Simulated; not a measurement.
# Cr2O2Br2, r2SCANh: a self-consistent calculation at fixed positions

Program: an electronic-structure code (development build), plane waves with its own PAW datasets. The cell is strained, with displaced atoms. It was generated, and needn't be a real material.

## Input

Lengths are in Å, energies in eV and positions fractional. Keys for the starting density, mixing and convergence are left out.

```yaml
crystal:
  lattice:
    - [3.843774, -0.017201, -0.034655]
    - [-0.014391, 3.302314, -0.053959]
    - [-0.074997, -0.139572, 8.321667]
  atoms:
    - { symbol: Cr, position: [0.247272, 0.248291, 0.108161], spin: 3.0 }
    - { symbol: Cr, position: [0.748041, 0.764642, 0.894571], spin: 3.0 }
    - { symbol: O, position: [0.256393, 0.722876, 0.968429] }
    - { symbol: O, position: [0.759348, 0.230303, 0.032028] }
    - { symbol: Br, position: [0.266959, 0.755927, 0.319259] }
    - { symbol: Br, position: [0.752029, 0.253816, 0.683284] }
kpoints:
  mp_grid: { grid: [3, 3, 1], shift: [0, 0, 0] }
magnetization:
  spin_polarized: true
scf:
  occupations: { method: gaussian, width: 0.1282 }
hamiltonian:
  pseudopotentials: { kind: paw }
  xc: r2scanh
basis:
  ecutwfc: 500
```

## Result

The hybrid ran on the mesh above. Its free energy and density were then corrected to a 5×5×2 mesh, by adding the change that an r2SCAN run showed between the two meshes.

- Free energy: -13491.4903 eV per cell, -2248.5817 eV per atom (its zero depends on the PAW datasets)
- Valence electrons: 54
- k-points at the start of the run: 5
- Spin: collinear
- Total spin moment of the cell: about 6.0 μB

Electrons near each atom are the smooth valence density's integral over a sphere (radii in Å: Cr 1.40, O 0.95, Br 1.40). The spheres may overlap, only waves up to 11 Å⁻¹ are summed, and the values aren't ionic charges. The spin moments are the program's own, from other spheres that don't overlap.

| Atom | Electrons | Spin moment, μB |
|---|---|---|
| Cr 1 | 13.70 | 2.46 |
| Cr 2 | 13.78 | 2.38 |
| O 3 | 5.79 | 0.01 |
| O 4 | 5.81 | 0.01 |
| Br 5 | 6.23 | -0.01 |
| Br 6 | 6.23 | -0.01 |

Long-wave Fourier components of the smooth valence density, as its integral over the cell times exp(-iG·r), in electrons:

| h k l | d, Å | Re | Im |
|---|---|---|---|
| 0 0 1 | 8.317 | 26.6 | -0.14 |
| 0 0 2 | 4.159 | 8.65 | -0.02 |
| 1 0 0 | 3.843 | -0.22 | 0.02 |
| 1 0 -1 | 3.513 | 17.5 | 0.04 |
| 1 0 1 | 3.465 | -16.8 | 0.25 |
| 0 1 0 | 3.301 | 0.83 | -0.08 |
| 0 1 -1 | 3.104 | 8.46 | -0.02 |
| 0 1 1 | 3.034 | -7.41 | 0.02 |
| 1 0 -2 | 2.849 | 10.5 | 0.86 |
| 1 0 2 | 2.797 | -10.0 | -0.41 |
| 0 0 3 | 2.772 | 4.19 | 0.05 |
| 0 1 -2 | 2.628 | 22.9 | 0.03 |
| 0 1 2 | 2.545 | -22.1 | 0.56 |
| 1 -1 0 | 2.516 | 4.74 | 2.60 |

This state isn't known to be the ground state. A hybrid can settle in a wrong state on a partly filled d or f shell, so these values are doubtful.
